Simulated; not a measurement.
# CuSb, PBE +U: a self-consistent calculation at fixed positions

Program: an electronic-structure code (development build), plane waves with its own PAW datasets. The cell is a known structure type with other elements put in, at an estimated volume. It was generated, and needn't be a real material.

## Input

Lengths are in Å, energies in eV and positions fractional. Keys for the starting density, mixing and convergence are left out.

```yaml
crystal:
  lattice:
    - [0.0, 2.74839805, 2.74839805]
    - [2.74839805, 0.0, 2.74839805]
    - [2.74839805, 2.74839805, 0.0]
  atoms:
    - { symbol: Cu, position: [0.0, 0.0, 0.0], spin: 2.0 }
    - { symbol: Sb, position: [0.5, 0.5, 0.5] }
kpoints:
  mp_grid: { grid: [6, 6, 6], shift: [0.0, 0.0, 0.0] }
magnetization:
  spin_polarized: true
scf:
  occupations: { method: gaussian, width: 0.0156 }
hamiltonian:
  pseudopotentials: { kind: paw }
  xc: pbe
  hubbard:
    projectors: all-electron-ortho-atomic
    sites: [{ species: Cu, l: d, u_eff: 3.99 }]
basis:
  ecutwfc: 420
```

## Result

- Free energy: -13108.8556 eV per cell, -6554.4278 eV per atom (its zero depends on the PAW datasets)
- Energy extrapolated to zero smearing: -13108.8555 eV per cell
- Valence electrons: 34
- k-points at the start of the run: 16
- Spin: collinear
- Total spin moment of the cell: about 0.1 μB

Electrons near each atom are the smooth valence density's integral over a sphere (radii in Å: Cu 1.40, Sb 1.40). The spheres may overlap, only waves up to 11 Å⁻¹ are summed, and the values aren't ionic charges. The spin moments are the program's own, from other spheres that don't overlap.

| Atom | Electrons | Spin moment, μB |
|---|---|---|
| Cu 1 | 18.53 | 0.03 |
| Sb 2 | 12.99 | 0.03 |

Eigenvalues of the Hubbard occupation matrices (spin up; spin down):

- Cu 1 3d: 0.96 0.96 0.99 0.99 0.99; 0.95 0.95 0.99 0.99 0.99

Long-wave Fourier components of the smooth valence density, as its integral over the cell times exp(-iG·r), in electrons:

| h k l | d, Å | Re | Im |
|---|---|---|---|
| 0 0 1 | 3.174 | 5.70 | 0.00 |
| 0 1 0 | 3.174 | 5.70 | 0.00 |
| 1 0 0 | 3.174 | 5.70 | 0.00 |
| 1 1 1 | 3.174 | 5.70 | 0.00 |
| 0 1 1 | 2.748 | 22.1 | 0.00 |
| 1 0 1 | 2.748 | 22.1 | 0.00 |
| 1 1 0 | 2.748 | 22.1 | 0.00 |
| 0 1 -1 | 1.943 | 16.8 | 0.00 |
| 1 0 -1 | 1.943 | 16.8 | 0.00 |
| 1 1 2 | 1.943 | 16.8 | 0.00 |
| 1 2 1 | 1.943 | 16.8 | 0.00 |
| 1 -1 0 | 1.943 | 16.8 | 0.00 |
| 2 1 1 | 1.943 | 16.8 | 0.00 |
| 0 1 2 | 1.657 | 5.04 | 0.00 |

This state isn't known to be the ground state.
